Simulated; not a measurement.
# HRb2CsF6, a composed functional: a self-consistent calculation at fixed positions

Program: an electronic-structure code (development build), plane waves with its own PAW datasets. The cell is a crystal's, with a point defect. It was generated, and needn't be a real material.

## Input

Lengths are in Å, energies in eV and positions fractional. Keys for the starting density, mixing and convergence are left out.

```yaml
crystal:
  lattice:
    - [0.022578, 4.419921, 4.431059]
    - [4.498414, -0.016579, 4.470215]
    - [4.494966, 4.45563, -0.013131]
  atoms:
    - { symbol: H, position: [0.013342, 0.029963, 0.973362] }
    - { symbol: Rb, position: [0.251074, 0.28709, 0.23045] }
    - { symbol: Rb, position: [0.696959, 0.765908, 0.752885] }
    - { symbol: Cs, position: [0.510136, 0.50048, 0.517353] }
    - { symbol: F, position: [0.785879, 0.16795, 0.258784] }
    - { symbol: F, position: [0.203393, 0.785366, 0.215117] }
    - { symbol: F, position: [0.187717, 0.796332, 0.773537] }
    - { symbol: F, position: [0.789268, 0.188864, 0.769631] }
    - { symbol: F, position: [0.187691, 0.202847, 0.810293] }
    - { symbol: F, position: [0.841457, 0.760687, 0.176126] }
kpoints:
  mp_grid: { grid: [4, 4, 4], shift: [0.0, 0.0, 0.0] }
magnetization:
  spin_polarized: false
scf:
  occupations: { method: fermi_dirac }
  lower_state_search: "off"
hamiltonian:
  pseudopotentials: { kind: paw }
  xc: { exchange: { b88: 0.83, pbe: 0.17 }, correlation: vwn5 }
total_charge: 1
basis:
  ecutwfc: 420
```

## Result

- Free energy: -17325.2573 eV per cell, -1732.5257 eV per atom (its zero depends on the PAW datasets)
- Energy extrapolated to zero smearing: -17325.0545 eV per cell
- Valence electrons: 69
- k-points at the start of the run: 36
- Spin: not polarised

Electrons near each atom are the smooth valence density's integral over a sphere (radii in Å: H 0.66, Rb 1.40, Cs 1.40, F 0.96). The spheres may overlap, only waves up to 11 Å⁻¹ are summed, and the values aren't ionic charges.

| Atom | Electrons |
|---|---|
| H 1 | 0.30 |
| Rb 2 | 7.44 |
| Rb 3 | 7.44 |
| Cs 4 | 6.61 |
| F 5 | 6.50 |
| F 6 | 6.49 |
| F 7 | 6.51 |
| F 8 | 6.53 |
| F 9 | 6.55 |
| F 10 | 6.49 |

Long-wave Fourier components of the smooth valence density, as its integral over the cell times exp(-iG·r), in electrons:

| h k l | d, Å | Re | Im |
|---|---|---|---|
| 0 1 0 | 5.176 | 5.19 | 1.14 |
| 0 0 1 | 5.171 | 3.86 | 1.08 |
| 1 1 1 | 5.150 | 3.76 | 1.64 |
| 1 0 0 | 5.116 | 6.05 | -0.20 |
| 0 1 1 | 4.485 | 6.81 | 4.18 |
| 1 1 0 | 4.457 | 8.84 | 3.02 |
| 1 0 1 | 4.446 | 7.27 | -5.07 |
| 1 2 1 | 3.171 | 3.57 | -3.04 |
| 0 1 -1 | 3.166 | 3.34 | -0.55 |
| 1 1 2 | 3.164 | 1.92 | -0.83 |
| 1 0 -1 | 3.152 | 6.10 | -0.30 |
| 1 -1 0 | 3.151 | 4.59 | 1.37 |
| 2 1 1 | 3.129 | 3.99 | 1.23 |
| 1 2 2 | 2.706 | -8.67 | 0.11 |

This state isn't known to be the ground state.
